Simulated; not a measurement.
# FeMg7F16, r2SCAN: a self-consistent calculation at fixed positions

Program: an electronic-structure code (development build), plane waves with its own PAW datasets. The cell is a crystal's, with a point defect. It was generated, and needn't be a real material.

## Input

Lengths are in Å, energies in eV and positions fractional. Keys for the starting density, mixing and convergence are left out.

```yaml
crystal:
  lattice:
    - [4.6606251, 4.6606251, 0.0]
    - [-4.6606251, 4.6606251, 0.0]
    - [0.0, 0.0, 6.15202513]
  atoms:
    - { symbol: Fe, position: [0.0, 0.0, 0.0], spin: 4.0 }
    - { symbol: Mg, position: [0.0, 0.0, 0.5] }
    - { symbol: Mg, position: [0.5, 0.5, 0.0] }
    - { symbol: Mg, position: [0.5, 0.5, 0.5] }
    - { symbol: Mg, position: [0.5, 0.0, 0.25] }
    - { symbol: Mg, position: [0.5, 0.0, 0.75] }
    - { symbol: Mg, position: [0.0, 0.5, 0.25] }
    - { symbol: Mg, position: [0.0, 0.5, 0.75] }
    - { symbol: F, position: [0.304, 0.0, 0.0] }
    - { symbol: F, position: [0.304, 0.0, 0.5] }
    - { symbol: F, position: [0.804, 0.5, 0.0] }
    - { symbol: F, position: [0.804, 0.5, 0.5] }
    - { symbol: F, position: [0.696, 0.0, 0.0] }
    - { symbol: F, position: [0.696, 0.0, 0.5] }
    - { symbol: F, position: [0.196, 0.5, 0.0] }
    - { symbol: F, position: [0.196, 0.5, 0.5] }
    - { symbol: F, position: [0.5, 0.696, 0.25] }
    - { symbol: F, position: [0.5, 0.696, 0.75] }
    - { symbol: F, position: [0.0, 0.196, 0.25] }
    - { symbol: F, position: [0.0, 0.196, 0.75] }
    - { symbol: F, position: [0.5, 0.304, 0.25] }
    - { symbol: F, position: [0.5, 0.304, 0.75] }
    - { symbol: F, position: [0.0, 0.804, 0.25] }
    - { symbol: F, position: [0.0, 0.804, 0.75] }
kpoints:
  mp_grid: { grid: [3, 3, 3], shift: [0.0, 0.0, 0.0] }
magnetization:
  spin_polarized: true
scf:
  occupations: { method: fermi_dirac }
hamiltonian:
  pseudopotentials: { kind: paw }
  xc: r2scan
basis:
  ecutwfc: 500
total_charge: 2
```

## Result

- Free energy: -30975.6308 eV per cell, -1290.6513 eV per atom (its zero depends on the PAW datasets)
- Energy extrapolated to zero smearing: -30975.5060 eV per cell
- Valence electrons: 196
- k-points at the start of the run: 8
- Spin: collinear
- Total spin moment of the cell: about 4.1 μB

Electrons near each atom are the smooth valence density's integral over a sphere (radii in Å: Fe 1.40, Mg 1.40, F 0.96). The spheres may overlap, only waves up to 11 Å⁻¹ are summed, and the values aren't ionic charges. The spin moments are the program's own, from other spheres that don't overlap.

| Atom | Electrons | Spin moment, μB |
|---|---|---|
| Fe 1 | 15.28 | 4.06 |
| Mg 2 | 9.69 | 0.00 |
| Mg 3 | 9.69 | 0.00 |
| Mg 4 | 9.69 | 0.00 |
| Mg 5 | 9.68 | 0.00 |
| Mg 6 | 9.68 | 0.00 |
| Mg 7 | 9.69 | 0.00 |
| Mg 8 | 9.69 | 0.00 |
| F 9 | 6.76 | 0.08 |
| F 10 | 6.76 | -0.05 |
| F 11 | 6.76 | -0.05 |
| F 12 | 6.75 | -0.07 |
| F 13 | 6.76 | 0.08 |
| F 14 | 6.76 | -0.05 |
| F 15 | 6.76 | -0.05 |
| F 16 | 6.75 | -0.07 |
| F 17 | 6.74 | -0.09 |
| F 18 | 6.74 | -0.09 |
| F 19 | 6.75 | 0.08 |
| F 20 | 6.75 | 0.08 |
| F 21 | 6.74 | -0.09 |
| F 22 | 6.74 | -0.09 |
| F 23 | 6.75 | 0.08 |
| F 24 | 6.75 | 0.08 |

Long-wave Fourier components of the smooth valence density, as its integral over the cell times exp(-iG·r), in electrons:

| h k l | d, Å | Re | Im |
|---|---|---|---|
| 1 0 0 | 6.591 | 5.26 | 0.00 |
| 0 1 0 | 6.591 | 5.26 | 0.00 |
| 0 0 1 | 6.152 | 5.25 | 0.00 |
| 1 1 0 | 4.661 | 4.90 | 0.00 |
| 1 -1 0 | 4.661 | 4.90 | 0.00 |
| 1 0 1 | 4.497 | 4.92 | 0.00 |
| 1 0 -1 | 4.497 | 4.92 | 0.00 |
| 0 1 1 | 4.497 | 4.75 | 0.00 |
| 0 1 -1 | 4.497 | 4.75 | 0.00 |
| 1 1 1 | 3.715 | 4.52 | 0.00 |
| 1 1 -1 | 3.715 | 4.52 | 0.00 |
| 1 -1 1 | 3.715 | 4.52 | 0.00 |
| 1 -1 -1 | 3.715 | 4.52 | 0.00 |
| 2 0 0 | 3.296 | 72.8 | 0.00 |

This state isn't known to be the ground state.
